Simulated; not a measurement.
# PdLi2O2, HSE06: a self-consistent calculation at fixed positions

Program: an electronic-structure code (development build), plane waves with its own PAW datasets. The cell is a known structure type with other elements put in, at an estimated volume. It was generated, and needn't be a real material.

## Input

Lengths are in Å, energies in eV and positions fractional. Keys for the starting density, mixing and convergence are left out.

```yaml
crystal:
  lattice:
    - [0.0, 2.881423, 0.0]
    - [3.880952, 0.0, 0.0]
    - [1.940476, 1.440711, -4.679331]
  atoms:
    - { symbol: Pd, position: [0.0, 0.5, 0.0], spin: 1.0 }
    - { symbol: Li, position: [0.293, 0.793, 0.414] }
    - { symbol: Li, position: [0.707, 0.207, 0.586] }
    - { symbol: O, position: [0.356, 0.356, 0.288] }
    - { symbol: O, position: [0.644, 0.644, 0.712] }
kpoints:
  mp_grid: { grid: [4, 3, 2], shift: [0, 0, 0] }
magnetization:
  spin_polarized: true
scf:
  occupations: { method: fermi_dirac, width: 0.0188 }
hamiltonian:
  pseudopotentials: { kind: paw }
  xc: hse06
basis:
  ecutwfc: 420
```

## Result

The hybrid ran on the mesh above. Its free energy and density were then corrected to a 6×5×4 mesh, by adding the change that a PBE run showed between the two meshes.

- Free energy: -8521.1935 eV per cell, -1704.2387 eV per atom (its zero depends on the PAW datasets)
- Valence electrons: 36
- k-points at the start of the run: 14
- Spin: collinear, with every site's spin moment under 0.01 μB

Electrons near each atom are the smooth valence density's integral over a sphere (radii in Å: Pd 1.40, Li 1.40, O 0.95). The spheres may overlap, only waves up to 11 Å⁻¹ are summed, and the values aren't ionic charges.

| Atom | Electrons |
|---|---|
| Pd 1 | 17.90 |
| Li 2 | 3.48 |
| Li 3 | 3.48 |
| O 4 | 5.79 |
| O 5 | 5.79 |

Long-wave Fourier components of the smooth valence density, as its integral over the cell times exp(-iG·r), in electrons:

| h k l | d, Å | Re | Im |
|---|---|---|---|
| 0 0 1 | 4.679 | 8.20 | 0.00 |
| 0 1 0 | 3.585 | -18.0 | 0.00 |
| 0 1 1 | 3.585 | -18.0 | 0.00 |
| 1 0 0 | 2.754 | 4.66 | 0.00 |
| 1 0 1 | 2.754 | 4.66 | 0.00 |
| 0 1 2 | 2.431 | -4.92 | 0.00 |
| 0 1 -1 | 2.431 | -4.92 | 0.00 |
| 0 0 2 | 2.340 | 4.37 | 0.00 |
| 1 1 1 | 2.313 | -5.03 | 0.00 |
| 1 -1 0 | 2.313 | -5.03 | 0.00 |
| 1 0 2 | 2.117 | 16.5 | 0.00 |
| 1 0 -1 | 2.117 | 16.5 | 0.00 |
| 1 1 0 | 2.074 | -6.76 | 0.00 |
| 1 1 2 | 2.074 | -6.76 | 0.00 |

This state isn't known to be the ground state.
